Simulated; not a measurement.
# Tm2Zn2, r2SCAN: a self-consistent calculation at fixed positions

Program: an electronic-structure code (development build), plane waves with its own PAW datasets. The cell is a known structure type with other elements put in, at an estimated volume. It was generated, and needn't be a real material.

## Input

Lengths are in Å, energies in eV and positions fractional. Keys for the starting density, mixing and convergence are left out.

```yaml
crystal:
  lattice:
    - [0.0, 3.539034, 3.539034]
    - [3.539034, 0.0, 3.539034]
    - [3.539034, 3.539034, 0.0]
  atoms:
    - { symbol: Tm, position: [0.0, 0.0, 0.0], spin: 2.0 }
    - { symbol: Tm, position: [0.25, 0.25, 0.25], spin: 2.0 }
    - { symbol: Zn, position: [0.5, 0.5, 0.5], spin: 0.0 }
    - { symbol: Zn, position: [0.75, 0.75, 0.75], spin: 0.0 }
kpoints:
  mp_grid: { grid: [5, 5, 5], shift: [0.0, 0.0, 0.0] }
magnetization:
  spin_polarized: true
scf:
  occupations: { method: fermi_dirac }
hamiltonian:
  pseudopotentials: { kind: paw }
  xc: r2scan
basis:
  ecutwfc: 500
```

## Result

- Free energy: -32497.3387 eV per cell, -8124.3347 eV per atom (its zero depends on the PAW datasets)
- Energy extrapolated to zero smearing: -32497.2568 eV per cell
- Valence electrons: 70
- k-points at the start of the run: 63 (the crystal's symmetry wasn't imposed)
- Spin: collinear
- Total spin moment of the cell: about 2.6 μB

Electrons near each atom are the smooth valence density's integral over a sphere (radii in Å: Tm 1.40, Zn 1.40). The spheres may overlap, only waves up to 11 Å⁻¹ are summed, and the values aren't ionic charges. The spin moments are the program's own, from other spheres that don't overlap.

| Atom | Electrons | Spin moment, μB |
|---|---|---|
| Tm 1 | 21.00 | 1.34 |
| Tm 2 | 21.00 | 1.34 |
| Zn 3 | 11.25 | -0.01 |
| Zn 4 | 11.25 | -0.01 |

Long-wave Fourier components of the smooth valence density, as its integral over the cell times exp(-iG·r), in electrons:

| h k l | d, Å | Re | Im |
|---|---|---|---|
| 0 0 1 | 4.087 | 8.41 | -8.40 |
| 0 1 0 | 4.087 | 8.40 | -8.41 |
| 1 0 0 | 4.087 | 8.41 | -8.40 |
| 1 1 1 | 4.087 | 8.40 | 8.41 |
| 0 1 -1 | 2.502 | 43.0 | -0.01 |
| 1 0 -1 | 2.502 | 43.1 | 0.00 |
| 1 1 2 | 2.502 | 43.0 | 0.01 |
| 1 -1 0 | 2.502 | 43.0 | 0.01 |
| 1 2 1 | 2.502 | 43.1 | 0.00 |
| 2 1 1 | 2.502 | 43.0 | 0.01 |
| 0 1 2 | 2.134 | 5.75 | 5.74 |
| 0 2 1 | 2.134 | 5.75 | 5.74 |
| 1 0 2 | 2.134 | 5.74 | 5.74 |
| 1 1 -1 | 2.134 | 5.74 | -5.75 |

This state isn't known to be the ground state. An open f shell has many self-consistent states, and a run often ends in a higher one.
